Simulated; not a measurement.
# I2Sb2S4Cr2, a composed functional: a self-consistent calculation at fixed positions

Program: an electronic-structure code (development build), plane waves with its own PAW datasets. The cell is a known structure type with other elements put in, at an estimated volume. It was generated, and needn't be a real material.

## Input

Lengths are in Å, energies in eV and positions fractional. Keys for the starting density, mixing and convergence are left out.

```yaml
crystal:
  lattice:
    - [0.0, 3.90307087, 0.0]
    - [6.44032271, -1.95153494, 0.0]
    - [0.21659882, 0.0, -9.77002629]
  atoms:
    - { symbol: I, position: [0.36336, 0.72672, 0.9229] }
    - { symbol: I, position: [0.63664, 0.27328, 0.0771] }
    - { symbol: Sb, position: [0.29385, 0.5877, 0.31524] }
    - { symbol: Sb, position: [0.70615, 0.4123, 0.68476] }
    - { symbol: S, position: [0.07442, 0.14884, 0.74199] }
    - { symbol: S, position: [0.92558, 0.85116, 0.25801] }
    - { symbol: S, position: [0.3611, 0.7222, 0.55477] }
    - { symbol: S, position: [0.6389, 0.2778, 0.44523] }
    - { symbol: Cr, position: [0.0, 0.0, 0.5] }
    - { symbol: Cr, position: [0.0, 0.0, 0.0] }
kpoints:
  mp_grid: { grid: [5, 3, 2], shift: [0.5, 0.0, 0.0] }
magnetization:
  spin_polarized: false
scf:
  occupations: { method: methfessel_paxton, width: 0.0202 }
  lower_state_search: "off"
hamiltonian:
  pseudopotentials: { kind: paw }
  xc: { exchange: b88, correlation: lyp }
basis:
  ecutwfc: 420
```

## Result

- Free energy: -38459.1737 eV per cell, -3845.9174 eV per atom (its zero depends on the PAW datasets)
- Energy extrapolated to zero smearing: -38459.1734 eV per cell
- Valence electrons: 116
- k-points at the start of the run: 16
- Spin: not polarised

Electrons near each atom are the smooth valence density's integral over a sphere (radii in Å: I 1.40, Sb 1.40, S 1.32, Cr 1.40). The spheres may overlap, only waves up to 11 Å⁻¹ are summed, and the values aren't ionic charges.

| Atom | Electrons |
|---|---|
| I 1 | 15.14 |
| I 2 | 15.14 |
| Sb 3 | 12.93 |
| Sb 4 | 12.93 |
| S 5 | 5.29 |
| S 6 | 5.29 |
| S 7 | 5.28 |
| S 8 | 5.28 |
| Cr 9 | 12.92 |
| Cr 10 | 13.06 |

Long-wave Fourier components of the smooth valence density, as its integral over the cell times exp(-iG·r), in electrons:

| h k l | d, Å | Re | Im |
|---|---|---|---|
| 0 0 1 | 9.770 | 6.22 | 0.00 |
| 0 1 0 | 6.439 | 3.05 | 0.00 |
| 0 1 1 | 5.432 | 8.94 | 0.00 |
| 0 1 -1 | 5.322 | 2.87 | 0.00 |
| 0 0 2 | 4.885 | 21.0 | 0.00 |
| 0 1 2 | 3.934 | 2.49 | 0.00 |
| 0 1 -2 | 3.851 | 50.1 | 0.00 |
| 1 0 0 | 3.735 | 1.83 | 0.00 |
| 1 -1 0 | 3.735 | 1.83 | 0.00 |
| 1 -1 -1 | 3.497 | -12.1 | 0.00 |
| 1 0 1 | 3.497 | -12.1 | 0.00 |
| 1 0 -1 | 3.482 | -2.69 | 0.00 |
| 1 -1 1 | 3.482 | -2.69 | 0.00 |
| 0 0 3 | 3.257 | 18.1 | 0.00 |

This state isn't known to be the ground state.
